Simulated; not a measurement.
# GaGe, r2SCAN: a self-consistent calculation at fixed positions

Program: an electronic-structure code (development build), plane waves with its own PAW datasets. The cell is a known structure type with other elements put in, at an estimated volume. It was generated, and needn't be a real material.

## Input

Lengths are in Å, energies in eV and positions fractional. Keys for the starting density, mixing and convergence are left out.

```yaml
crystal:
  lattice:
    - [0.0, 2.769531, 2.769531]
    - [2.769531, 0.0, 2.769531]
    - [2.769531, 2.769531, 0.0]
  atoms:
    - { symbol: Ga, position: [0.0, 0.0, 0.0] }
    - { symbol: Ge, position: [0.25, 0.25, 0.25] }
kpoints:
  mp_grid: { grid: [6, 6, 6], shift: [0.0, 0.0, 0.0] }
magnetization:
  spin_polarized: false
scf:
  occupations: { method: fermi_dirac }
  lower_state_search: "off"
hamiltonian:
  pseudopotentials: { kind: paw }
  xc: r2scan
basis:
  ecutwfc: 500
```

## Result

- Free energy: -8092.7792 eV per cell, -4046.3896 eV per atom (its zero depends on the PAW datasets)
- Energy extrapolated to zero smearing: -8092.7624 eV per cell
- Valence electrons: 27
- k-points at the start of the run: 16
- Spin: not polarised

Electrons near each atom are the smooth valence density's integral over a sphere (radii in Å: Ga 1.40, Ge 1.40). The spheres may overlap, only waves up to 11 Å⁻¹ are summed, and the values aren't ionic charges.

| Atom | Electrons |
|---|---|
| Ga 1 | 12.25 |
| Ge 2 | 13.08 |

Long-wave Fourier components of the smooth valence density, as its integral over the cell times exp(-iG·r), in electrons:

| h k l | d, Å | Re | Im |
|---|---|---|---|
| 0 0 1 | 3.198 | 9.39 | -10.0 |
| 0 1 0 | 3.198 | 9.39 | -10.0 |
| 1 0 0 | 3.198 | 9.39 | -10.0 |
| 1 1 1 | 3.198 | 9.39 | 10.0 |
| 0 1 1 | 2.769 | -0.54 | 0.00 |
| 1 0 1 | 2.769 | -0.54 | 0.00 |
| 1 1 0 | 2.769 | -0.54 | 0.00 |
| 1 2 1 | 1.958 | 14.0 | 0.00 |
| 2 1 1 | 1.958 | 14.0 | 0.00 |
| 0 1 -1 | 1.958 | 14.0 | 0.00 |
| 1 0 -1 | 1.958 | 14.0 | 0.00 |
| 1 1 2 | 1.958 | 14.0 | 0.00 |
| 1 -1 0 | 1.958 | 14.0 | 0.00 |
| 1 1 -1 | 1.670 | 5.91 | -6.19 |

This state isn't known to be the ground state.
